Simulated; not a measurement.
# Ca2Pt2Cl2, PBE0: a self-consistent calculation at fixed positions

Program: an electronic-structure code (development build), plane waves with its own PAW datasets. The cell is a known structure type with other elements put in, at an estimated volume. It was generated, and needn't be a real material.

## Input

Lengths are in Å, energies in eV and positions fractional. Keys for the starting density, mixing and convergence are left out.

```yaml
crystal:
  lattice:
    - [3.974923, 0.0, 0.0]
    - [0.0, 3.974923, 0.0]
    - [0.0, 0.0, 6.959689]
  atoms:
    - { symbol: Ca, position: [0.25, 0.25, 0.1962] }
    - { symbol: Ca, position: [0.75, 0.75, 0.8038] }
    - { symbol: Pt, position: [0.25, 0.25, 0.6432] }
    - { symbol: Pt, position: [0.75, 0.75, 0.3568] }
    - { symbol: Cl, position: [0.75, 0.25, 0.0] }
    - { symbol: Cl, position: [0.25, 0.75, 0.0] }
kpoints:
  mp_grid: { grid: [3, 3, 2], shift: [0, 0, 0] }
magnetization:
  spin_polarized: false
scf:
  occupations: { method: fermi_dirac }
hamiltonian:
  pseudopotentials: { kind: paw }
  xc: pbe0
basis:
  ecutwfc: 420
```

## Result

The hybrid ran on the mesh above. Its free energy and density were then corrected to a 5×5×3 mesh, by adding the change that a PBE run showed between the two meshes.

- Free energy: -30842.7196 eV per cell, -5140.4533 eV per atom (its zero depends on the PAW datasets)
- Valence electrons: 70
- k-points at the start of the run: 6
- Spin: not polarised

Electrons near each atom are the smooth valence density's integral over a sphere (radii in Å: Ca 1.40, Pt 1.40, Cl 1.28). The spheres may overlap, only waves up to 11 Å⁻¹ are summed, and the values aren't ionic charges.

| Atom | Electrons |
|---|---|
| Ca 1 | 8.93 |
| Ca 2 | 8.93 |
| Pt 3 | 16.83 |
| Pt 4 | 16.83 |
| Cl 5 | 6.60 |
| Cl 6 | 6.60 |

Long-wave Fourier components of the smooth valence density, as its integral over the cell times exp(-iG·r), in electrons:

| h k l | d, Å | Re | Im |
|---|---|---|---|
| 0 0 1 | 6.960 | -2.36 | 0.00 |
| 0 0 2 | 3.480 | -6.89 | 0.00 |
| 0 1 1 | 3.452 | 7.38 | 0.00 |
| 0 1 -1 | 3.452 | -7.38 | 0.00 |
| 1 0 1 | 3.452 | 7.38 | 0.00 |
| 1 0 -1 | 3.452 | -7.38 | 0.00 |
| 1 1 0 | 2.811 | -24.7 | 0.00 |
| 1 -1 0 | 2.811 | 24.7 | 0.00 |
| 0 1 2 | 2.618 | -24.8 | 0.00 |
| 0 1 -2 | 2.618 | 24.8 | 0.00 |
| 1 0 2 | 2.618 | -24.8 | 0.00 |
| 1 0 -2 | 2.618 | 24.8 | 0.00 |
| 1 1 1 | 2.606 | 14.1 | 0.00 |
| 1 1 -1 | 2.606 | 14.1 | 0.00 |

This state isn't known to be the ground state.
